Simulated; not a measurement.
# B3BiO6, PBE: a self-consistent calculation at fixed positions

Program: an electronic-structure code (development build), plane waves with its own PAW datasets. The cell matches entry 2018871 of the Crystallography Open Database, at 0.993 times its volume per atom.

## Input

Lengths are in Å, energies in eV and positions fractional. Keys for the starting density, mixing and convergence are left out.

```yaml
crystal:
  lattice:
    - [3.549434, 2.49049, 0.0]
    - [3.549434, -2.49049, 0.0]
    - [1.748101, 0.0, -6.252561]
  atoms:
    - { symbol: B, position: [0.709, 0.291, 0.5] }
    - { symbol: B, position: [0.308, 0.196, 0.306] }
    - { symbol: B, position: [0.804, 0.692, 0.694] }
    - { symbol: Bi, position: [0.0, 0.0, 0.0] }
    - { symbol: O, position: [0.395, 0.313, 0.451] }
    - { symbol: O, position: [0.687, 0.605, 0.549] }
    - { symbol: O, position: [0.498, 0.086, 0.124] }
    - { symbol: O, position: [0.914, 0.502, 0.876] }
    - { symbol: O, position: [0.793, 0.023, 0.684] }
    - { symbol: O, position: [0.977, 0.207, 0.316] }
kpoints:
  mp_grid: { grid: [5, 5, 3], shift: [0.5, 0.5, 0.0] }
magnetization:
  spin_polarized: false
scf:
  occupations: { method: gaussian, width: 0.094 }
  lower_state_search: "off"
hamiltonian:
  pseudopotentials: { kind: paw }
  xc: pbe
basis:
  ecutwfc: 420
```

## Result

- Free energy: -16275.3269 eV per cell, -1627.5327 eV per atom (its zero depends on the PAW datasets)
- Energy extrapolated to zero smearing: -16275.3269 eV per cell
- Valence electrons: 60
- k-points at the start of the run: 24
- Spin: not polarised

Electrons near each atom are the smooth valence density's integral over a sphere (radii in Å: B 1.15, Bi 1.40, O 0.95). The spheres may overlap, only waves up to 11 Å⁻¹ are summed, and the values aren't ionic charges.

| Atom | Electrons |
|---|---|
| B 1 | 5.19 |
| B 2 | 5.43 |
| B 3 | 5.43 |
| Bi 4 | 12.77 |
| O 5 | 6.05 |
| O 6 | 6.05 |
| O 7 | 5.91 |
| O 8 | 5.91 |
| O 9 | 5.99 |
| O 10 | 5.99 |

Long-wave Fourier components of the smooth valence density, as its integral over the cell times exp(-iG·r), in electrons:

| h k l | d, Å | Re | Im |
|---|---|---|---|
| 0 0 1 | 6.253 | 1.17 | 0.00 |
| 0 1 0 | 4.026 | 9.13 | -11.5 |
| 1 0 0 | 4.026 | 9.13 | 11.5 |
| 0 1 1 | 3.659 | 1.71 | -1.46 |
| 1 0 1 | 3.659 | 1.71 | 1.46 |
| 1 1 0 | 3.418 | 0.34 | 0.00 |
| 1 1 1 | 3.411 | 1.51 | 0.00 |
| 0 1 -1 | 3.164 | 20.5 | 7.47 |
| 1 0 -1 | 3.164 | 20.5 | -7.47 |
| 0 0 2 | 3.126 | 8.99 | 0.00 |
| 1 1 -1 | 2.708 | 3.89 | 0.00 |
| 1 1 2 | 2.697 | 10.3 | 0.00 |
| 0 1 2 | 2.684 | 4.35 | -7.35 |
| 1 0 2 | 2.684 | 4.35 | 7.35 |

This state isn't known to be the ground state.
